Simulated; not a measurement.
# Ru4Te8, PBE: a self-consistent calculation at fixed positions

Program: an electronic-structure code (development build), plane waves with its own PAW datasets. The cell is a known structure type with other elements put in, then strained and with its atoms displaced. It was generated, and needn't be a real material.

## Input

Lengths are in Å, energies in eV and positions fractional. Keys for the starting density, mixing and convergence are left out.

```yaml
crystal:
  lattice:
    - [6.447446, 0.126806, 0.233534]
    - [0.126806, 6.46261, 0.022524]
    - [0.233534, 0.022524, 6.455373]
  atoms:
    - { symbol: Ru, position: [0.053638, 0.019217, 0.952766] }
    - { symbol: Ru, position: [0.489248, 0.96837, 0.492111] }
    - { symbol: Ru, position: [0.497169, 0.507133, 0.970536] }
    - { symbol: Ru, position: [0.957285, 0.517851, 0.487157] }
    - { symbol: Te, position: [0.385158, 0.332799, 0.341805] }
    - { symbol: Te, position: [0.129915, 0.616703, 0.85371] }
    - { symbol: Te, position: [0.841197, 0.147099, 0.717946] }
    - { symbol: Te, position: [0.621571, 0.87533, 0.161169] }
    - { symbol: Te, position: [0.668994, 0.656825, 0.653101] }
    - { symbol: Te, position: [0.891914, 0.333037, 0.147839] }
    - { symbol: Te, position: [0.167939, 0.867739, 0.358399] }
    - { symbol: Te, position: [0.354756, 0.101225, 0.788671] }
kpoints:
  mp_grid: { grid: [3, 3, 3], shift: [0.5, 0.5, 0.5] }
magnetization:
  spin_polarized: false
scf:
  occupations: { method: fermi_dirac }
  lower_state_search: "off"
hamiltonian:
  pseudopotentials: { kind: paw }
  xc: pbe
basis:
  ecutwfc: 420
```

## Result

- Free energy: -79348.6180 eV per cell, -6612.3848 eV per atom (its zero depends on the PAW datasets)
- Energy extrapolated to zero smearing: -79348.5215 eV per cell
- Valence electrons: 192
- k-points at the start of the run: 14
- Spin: not polarised

Electrons near each atom are the smooth valence density's integral over a sphere (radii in Å: Ru 1.40, Te 1.40). The spheres may overlap, only waves up to 11 Å⁻¹ are summed, and the values aren't ionic charges.

| Atom | Electrons |
|---|---|
| Ru 1 | 15.85 |
| Ru 2 | 16.06 |
| Ru 3 | 15.14 |
| Ru 4 | 15.42 |
| Te 5 | 14.13 |
| Te 6 | 14.13 |
| Te 7 | 14.31 |
| Te 8 | 14.25 |
| Te 9 | 14.53 |
| Te 10 | 14.17 |
| Te 11 | 14.19 |
| Te 12 | 14.69 |

Long-wave Fourier components of the smooth valence density, as its integral over the cell times exp(-iG·r), in electrons:

| h k l | d, Å | Re | Im |
|---|---|---|---|
| 0 1 0 | 6.459 | 6.63 | 0.85 |
| 0 0 1 | 6.443 | -0.43 | 9.07 |
| 1 0 0 | 6.431 | -2.34 | -2.43 |
| 1 0 1 | 4.725 | 4.55 | 2.35 |
| 1 1 0 | 4.649 | -7.05 | -15.6 |
| 0 1 1 | 4.572 | -2.66 | -5.19 |
| 0 1 -1 | 4.550 | -1.24 | -9.17 |
| 1 -1 0 | 4.471 | -7.58 | -4.60 |
| 1 0 -1 | 4.396 | 9.47 | -7.11 |
| 1 1 1 | 3.873 | 32.6 | 4.43 |
| 1 -1 1 | 3.756 | 24.1 | 19.8 |
| 1 1 -1 | 3.674 | 29.7 | -4.19 |
| 1 -1 -1 | 3.595 | 19.1 | 8.57 |
| 0 2 0 | 3.229 | 26.5 | -2.80 |

This state isn't known to be the ground state.
